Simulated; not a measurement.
# Co2C2O6, r2SCAN: a self-consistent calculation at fixed positions

Program: an electronic-structure code (development build), plane waves with its own PAW datasets. The cell is a known structure type with other elements put in, at an estimated volume. It was generated, and needn't be a real material.

## Input

Lengths are in Å, energies in eV and positions fractional. Keys for the starting density, mixing and convergence are left out.

```yaml
crystal:
  lattice:
    - [2.24481239, 3.88812236, 0.0]
    - [-2.24481239, 3.88812236, 0.0]
    - [0.0, -2.59208157, 4.48598558]
  atoms:
    - { symbol: Co, position: [0.0, 0.0, 0.0] }
    - { symbol: Co, position: [0.5, 0.5, 0.5] }
    - { symbol: C, position: [0.25, 0.25, 0.75] }
    - { symbol: C, position: [0.75, 0.75, 0.25] }
    - { symbol: O, position: [0.5288, 0.9712, 0.75] }
    - { symbol: O, position: [0.25, 0.5288, 0.75] }
    - { symbol: O, position: [0.9712, 0.25, 0.75] }
    - { symbol: O, position: [0.4712, 0.0288, 0.25] }
    - { symbol: O, position: [0.75, 0.4712, 0.25] }
    - { symbol: O, position: [0.0288, 0.75, 0.25] }
kpoints:
  mp_grid: { grid: [5, 5, 4], shift: [0.5, 0.5, 0.0] }
magnetization:
  spin_polarized: false
scf:
  occupations: { method: cold, width: 0.0111 }
  lower_state_search: "off"
hamiltonian:
  pseudopotentials: { kind: paw }
  xc: r2scan
basis:
  ecutwfc: 500
```

## Result

- Free energy: -14172.8204 eV per cell, -1417.2820 eV per atom (its zero depends on the PAW datasets)
- Energy extrapolated to zero smearing: -14172.8203 eV per cell
- Valence electrons: 78
- k-points at the start of the run: 33
- Spin: not polarised

Electrons near each atom are the smooth valence density's integral over a sphere (radii in Å: Co 1.39, C 1.06, O 0.95). The spheres may overlap, only waves up to 11 Å⁻¹ are summed, and the values aren't ionic charges.

| Atom | Electrons |
|---|---|
| Co 1 | 17.20 |
| Co 2 | 17.20 |
| C 3 | 6.42 |
| C 4 | 6.42 |
| O 5 | 6.10 |
| O 6 | 6.09 |
| O 7 | 6.09 |
| O 8 | 6.10 |
| O 9 | 6.09 |
| O 10 | 6.09 |

Long-wave Fourier components of the smooth valence density, as its integral over the cell times exp(-iG·r), in electrons:

| h k l | d, Å | Re | Im |
|---|---|---|---|
| 1 1 0 | 3.366 | 15.8 | 0.00 |
| 0 1 -1 | 3.366 | 15.8 | 0.00 |
| 1 0 -1 | 3.366 | 15.8 | 0.00 |
| 0 1 1 | 2.544 | 31.2 | 0.00 |
| 1 1 -2 | 2.544 | 31.2 | 0.00 |
| 1 0 1 | 2.544 | 31.2 | 0.00 |
| 1 2 -1 | 2.245 | 14.7 | 0.00 |
| 2 1 -1 | 2.245 | 14.7 | 0.00 |
| 1 -1 0 | 2.245 | 14.7 | 0.00 |
| 0 0 2 | 2.243 | -2.68 | 0.00 |
| 1 2 0 | 2.007 | -14.2 | 0.00 |
| 1 2 -2 | 2.007 | 14.2 | 0.00 |
| 2 1 -2 | 2.007 | -14.2 | 0.00 |
| 1 -1 1 | 2.007 | -14.2 | 0.00 |

This state isn't known to be the ground state.
